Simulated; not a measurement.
# Ba2O6MnW, a composed functional: a self-consistent calculation at fixed positions

Program: an electronic-structure code (development build), plane waves with its own PAW datasets. The cell is strained, with displaced atoms. It was generated, and needn't be a real material.

## Input

Lengths are in Å, energies in eV and positions fractional. Keys for the starting density, mixing and convergence are left out.

```yaml
crystal:
  lattice:
    - [0.027556, 4.122685, 4.159712]
    - [4.136436, 0.032692, 4.154576]
    - [4.149107, 4.13022, 0.020021]
  atoms:
    - { symbol: Ba, position: [0.238101, 0.254235, 0.241833] }
    - { symbol: Ba, position: [0.754017, 0.74756, 0.756976] }
    - { symbol: O, position: [0.753799, 0.249374, 0.241191] }
    - { symbol: O, position: [0.237218, 0.745998, 0.25427] }
    - { symbol: O, position: [0.256513, 0.743989, 0.751666] }
    - { symbol: O, position: [0.747295, 0.25672, 0.752911] }
    - { symbol: O, position: [0.251348, 0.261899, 0.730721] }
    - { symbol: O, position: [0.753195, 0.750171, 0.245974] }
    - { symbol: Mn, position: [0.997694, 0.004011, 0.999909] }
    - { symbol: W, position: [0.487947, 0.512336, 0.491078] }
kpoints:
  mp_grid: { grid: [4, 4, 4], shift: [0.5, 0.0, 0.0] }
magnetization:
  spin_polarized: false
scf:
  occupations: { method: fermi_dirac }
  lower_state_search: "off"
hamiltonian:
  pseudopotentials: { kind: paw }
  xc:
    exchange: { pbe: { weight: 1.0, kappa: 0.524, mu: 0.2273 } }
    correlation: lda
basis:
  ecutwfc: 420
```

## Result

- Free energy: -29868.1155 eV per cell, -2986.8115 eV per atom (its zero depends on the PAW datasets)
- Energy extrapolated to zero smearing: -29868.0171 eV per cell
- Valence electrons: 85
- k-points at the start of the run: 32
- Spin: not polarised

Electrons near each atom are the smooth valence density's integral over a sphere (radii in Å: Ba 1.40, O 0.95, Mn 1.40, W 1.40). The spheres may overlap, only waves up to 11 Å⁻¹ are summed, and the values aren't ionic charges.

| Atom | Electrons |
|---|---|
| Ba 1 | 7.39 |
| Ba 2 | 7.39 |
| O 3 | 5.67 |
| O 4 | 5.70 |
| O 5 | 5.68 |
| O 6 | 5.66 |
| O 7 | 5.69 |
| O 8 | 5.67 |
| Mn 9 | 14.72 |
| W 10 | 12.52 |

Long-wave Fourier components of the smooth valence density, as the integral over the cell of the density times exp(-iG·r), in electrons:

| h k l | d, Å | Re | Im |
|---|---|---|---|
| 1 1 1 | 4.798 | 2.50 | -0.65 |
| 0 0 1 | 4.768 | 2.73 | -0.57 |
| 1 0 0 | 4.756 | 3.30 | -0.50 |
| 0 1 0 | 4.748 | 1.15 | 0.45 |
| 1 1 0 | 4.147 | 21.0 | 0.49 |
| 0 1 1 | 4.129 | 21.0 | -0.89 |
| 1 0 1 | 4.110 | 21.0 | 1.35 |
| 1 2 1 | 2.931 | 14.7 | -0.47 |
| 2 1 1 | 2.928 | 14.7 | 0.43 |
| 1 1 2 | 2.927 | 14.6 | 1.43 |
| 1 0 -1 | 2.921 | 14.7 | 2.33 |
| 0 1 -1 | 2.910 | 14.6 | -0.40 |
| 1 -1 0 | 2.899 | 14.5 | 1.84 |
| 2 2 1 | 2.507 | 5.17 | -0.43 |

This state isn't known to be the ground state. Spin polarisation was switched off, and a magnetic state may lie much lower.
